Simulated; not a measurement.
# Ba3HgBi3Li4, r2SCAN: a self-consistent calculation at fixed positions

Program: an electronic-structure code (development build), plane waves with its own PAW datasets. The cell is a crystal's, with a point defect. It was generated, and needn't be a real material.

## Input

Lengths are in Å, energies in eV and positions fractional. Keys for the starting density, mixing and convergence are left out.

```yaml
crystal:
  lattice:
    - [0.025045, 7.216238, -0.047398]
    - [4.702652, 0.016421, 0.070411]
    - [2.246758, 3.668009, -8.101935]
  atoms:
    - { symbol: Ba, position: [0.998494, 0.010403, 0.00937] }
    - { symbol: Ba, position: [0.655308, 0.134895, 0.716776] }
    - { symbol: Ba, position: [0.351905, 0.80828, 0.259269] }
    - { symbol: Hg, position: [0.650385, 0.481033, 0.994216] }
    - { symbol: Bi, position: [0.325106, 0.444872, 0.016691] }
    - { symbol: Bi, position: [0.225981, 0.23086, 0.583519] }
    - { symbol: Bi, position: [0.799301, 0.7827, 0.428533] }
    - { symbol: Li, position: [0.607535, 0.308418, 0.329525] }
    - { symbol: Li, position: [0.015279, 0.319322, 0.361079] }
    - { symbol: Li, position: [0.359317, 0.608295, 0.654051] }
    - { symbol: Li, position: [0.002811, 0.696179, 0.633324] }
kpoints:
  mp_grid: { grid: [3, 4, 3], shift: [0.5, 0.0, 0.5] }
magnetization:
  spin_polarized: false
scf:
  occupations: { method: cold, width: 0.2633 }
  lower_state_search: "off"
hamiltonian:
  pseudopotentials: { kind: paw }
  xc: r2scan
basis:
  ecutwfc: 500
```

## Result

- Free energy: -69779.3482 eV per cell, -6343.5771 eV per atom (its zero depends on the PAW datasets)
- Energy extrapolated to zero smearing: -69779.3365 eV per cell
- Valence electrons: 107
- k-points at the start of the run: 19
- Spin: not polarised

Electrons near each atom are the smooth valence density's integral over a sphere (radii in Å: Ba 1.40, Hg 1.40, Bi 1.40, Li 1.40). The spheres may overlap, only waves up to 11 Å⁻¹ are summed, and the values aren't ionic charges.

| Atom | Electrons |
|---|---|
| Ba 1 | 7.42 |
| Ba 2 | 7.45 |
| Ba 3 | 7.48 |
| Hg 4 | 19.04 |
| Bi 5 | 13.44 |
| Bi 6 | 13.16 |
| Bi 7 | 13.13 |
| Li 8 | 2.68 |
| Li 9 | 2.80 |
| Li 10 | 2.89 |
| Li 11 | 2.79 |

Long-wave Fourier components of the smooth valence density, as its integral over the cell times exp(-iG·r), in electrons:

| h k l | d, Å | Re | Im |
|---|---|---|---|
| 0 0 1 | 8.110 | 7.76 | -0.70 |
| 1 0 1 | 6.625 | -13.7 | 2.47 |
| 1 0 0 | 6.561 | -10.1 | 2.11 |
| 0 1 0 | 4.551 | -15.3 | -5.80 |
| 0 1 1 | 4.480 | -8.67 | -4.61 |
| 1 0 2 | 4.354 | -19.0 | 6.16 |
| 1 0 -1 | 4.300 | -15.1 | 3.10 |
| 0 0 2 | 4.055 | 29.8 | -4.33 |
| 1 1 1 | 3.952 | 25.3 | -7.48 |
| 1 -1 0 | 3.926 | 28.1 | -4.52 |
| 2 0 1 | 3.608 | 17.2 | -9.61 |
| 0 1 -1 | 3.600 | -30.3 | -5.57 |
| 1 -1 1 | 3.578 | 4.62 | -5.03 |
| 1 1 0 | 3.578 | 3.42 | 2.93 |

This state isn't known to be the ground state.
